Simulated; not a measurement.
# Ni2Mn2O8, a composed functional: a self-consistent calculation at fixed positions

Program: an electronic-structure code (development build), plane waves with its own PAW datasets. The cell is a known structure type with other elements put in, at an estimated volume. It was generated, and needn't be a real material.

## Input

Lengths are in Å, energies in eV and positions fractional. Keys for the starting density, mixing and convergence are left out.

```yaml
crystal:
  lattice:
    - [4.82987876, 0.0, 0.0]
    - [0.0, 5.42490575, 0.0]
    - [-0.00470179, 0.0, 4.48640761]
  atoms:
    - { symbol: Ni, position: [0.25, 0.6687, 0.5] }
    - { symbol: Ni, position: [0.75, 0.3313, 0.5] }
    - { symbol: Mn, position: [0.25, 0.1824, 0.0] }
    - { symbol: Mn, position: [0.75, 0.8176, 0.0] }
    - { symbol: O, position: [0.919, 0.116, 0.767] }
    - { symbol: O, position: [0.581, 0.116, 0.233] }
    - { symbol: O, position: [0.081, 0.884, 0.233] }
    - { symbol: O, position: [0.419, 0.884, 0.767] }
    - { symbol: O, position: [0.418, 0.384, 0.738] }
    - { symbol: O, position: [0.082, 0.384, 0.262] }
    - { symbol: O, position: [0.582, 0.616, 0.262] }
    - { symbol: O, position: [0.918, 0.616, 0.738] }
kpoints:
  mp_grid: { grid: [4, 4, 4], shift: [0.5, 0.5, 0.0] }
magnetization:
  spin_polarized: false
scf:
  occupations: { method: fermi_dirac }
  lower_state_search: "off"
hamiltonian:
  pseudopotentials: { kind: paw }
  xc:
    exchange: { pbe: { weight: 1.0, kappa: 0.912, mu: 0.2527 } }
    correlation: lda
basis:
  ecutwfc: 420
```

## Result

- Free energy: -24264.1683 eV per cell, -2022.0140 eV per atom (its zero depends on the PAW datasets)
- Energy extrapolated to zero smearing: -24263.9706 eV per cell
- Valence electrons: 114
- k-points at the start of the run: 16
- Spin: not polarised

Electrons near each atom are the smooth valence density's integral over a sphere (radii in Å: Ni 1.38, Mn 1.40, O 0.95). The spheres may overlap, only waves up to 11 Å⁻¹ are summed, and the values aren't ionic charges.

| Atom | Electrons |
|---|---|
| Ni 1 | 18.35 |
| Ni 2 | 18.35 |
| Mn 3 | 15.60 |
| Mn 4 | 15.60 |
| O 5 | 5.63 |
| O 6 | 5.63 |
| O 7 | 5.63 |
| O 8 | 5.63 |
| O 9 | 5.65 |
| O 10 | 5.65 |
| O 11 | 5.65 |
| O 12 | 5.65 |

Long-wave Fourier components of the smooth valence density, as its integral over the cell times exp(-iG·r), in electrons:

| h k l | d, Å | Re | Im |
|---|---|---|---|
| 0 1 0 | 5.425 | -5.01 | 0.00 |
| 0 0 1 | 4.486 | -5.69 | 0.00 |
| 1 1 0 | 3.607 | 4.67 | 0.00 |
| 1 -1 0 | 3.607 | -4.67 | 0.00 |
| 0 1 1 | 3.457 | 25.5 | 0.00 |
| 0 1 -1 | 3.457 | 25.5 | 0.00 |
| 1 1 -1 | 2.812 | -39.6 | 0.00 |
| 1 -1 -1 | 2.812 | 39.6 | 0.00 |
| 1 1 1 | 2.810 | -39.5 | 0.00 |
| 1 -1 1 | 2.810 | 39.5 | 0.00 |
| 0 2 0 | 2.712 | -22.3 | 0.00 |
| 2 0 0 | 2.415 | -26.0 | 0.00 |
| 1 2 0 | 2.365 | -18.9 | 0.00 |
| 1 -2 0 | 2.365 | 18.9 | 0.00 |

This state isn't known to be the ground state.
